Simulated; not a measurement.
# O4Bi2K2, Hartree-Fock: a self-consistent calculation at fixed positions

Program: an electronic-structure code (development build), plane waves with its own PAW datasets. The cell is strained, with displaced atoms. It was generated, and needn't be a real material.

## Input

Lengths are in Å, energies in eV and positions fractional. Keys for the starting density, mixing and convergence are left out.

```yaml
crystal:
  lattice:
    - [3.822486, 3.988251, -0.024633]
    - [3.837504, -4.003132, 0.017405]
    - [3.348904, 0.019573, -4.752826]
  atoms:
    - { symbol: O, position: [0.504517, 0.894235, 0.768359] }
    - { symbol: O, position: [0.08002, 0.458363, 0.747356] }
    - { symbol: O, position: [0.514281, 0.090255, 0.244408] }
    - { symbol: O, position: [0.931088, 0.568847, 0.207996] }
    - { symbol: Bi, position: [0.135144, 0.886671, 0.736963] }
    - { symbol: Bi, position: [0.866268, 0.177982, 0.229439] }
    - { symbol: K, position: [0.63329, 0.384379, 0.751732] }
    - { symbol: K, position: [0.41677, 0.614573, 0.224907] }
kpoints:
  mp_grid: { grid: [2, 2, 3], shift: [0, 0, 0] }
magnetization:
  spin_polarized: false
scf:
  occupations: { method: fermi_dirac }
hamiltonian:
  pseudopotentials: { kind: paw }
  xc: hf
basis:
  ecutwfc: 420
```

## Result

The hybrid ran on the mesh above. Its free energy and density were then corrected to a 4×4×4 mesh, by adding the change that a PBE run showed between the two meshes.

- Free energy: -29799.2518 eV per cell, -3724.9065 eV per atom (its zero depends on the PAW datasets)
- Valence electrons: 72
- k-points at the start of the run: 8
- Spin: not polarised

Electrons near each atom are the smooth valence density's integral over a sphere (radii in Å: O 0.95, Bi 1.40, K 1.40). The spheres may overlap, only waves up to 11 Å⁻¹ are summed, and the values aren't ionic charges.

| Atom | Electrons |
|---|---|
| O 1 | 5.74 |
| O 2 | 5.71 |
| O 3 | 5.84 |
| O 4 | 5.76 |
| Bi 5 | 12.52 |
| Bi 6 | 12.86 |
| K 7 | 7.94 |
| K 8 | 7.96 |

Long-wave Fourier components of the smooth valence density, as the integral over the cell of the density times exp(-iG·r), in electrons:

| h k l | d, Å | Re | Im |
|---|---|---|---|
| 0 1 0 | 4.949 | 1.55 | -1.42 |
| 1 0 0 | 4.904 | 2.96 | 1.93 |
| 0 0 1 | 4.750 | 3.82 | 0.29 |
| 1 0 1 | 4.636 | 12.6 | 3.04 |
| 0 1 1 | 4.617 | -11.9 | 2.28 |
| 1 -1 0 | 3.995 | -17.6 | -0.33 |
| 1 1 1 | 3.811 | 2.67 | -0.33 |
| 1 1 0 | 3.129 | 9.15 | -3.75 |
| 1 -1 1 | 3.074 | 11.9 | 3.09 |
| 1 -1 -1 | 3.041 | -14.8 | 0.03 |
| 0 1 -1 | 2.847 | 6.06 | -1.70 |
| 1 1 2 | 2.837 | -8.42 | 0.66 |
| 1 0 -1 | 2.825 | -9.40 | 0.51 |
| 0 2 1 | 2.761 | -35.4 | 3.11 |

This state isn't known to be the ground state.
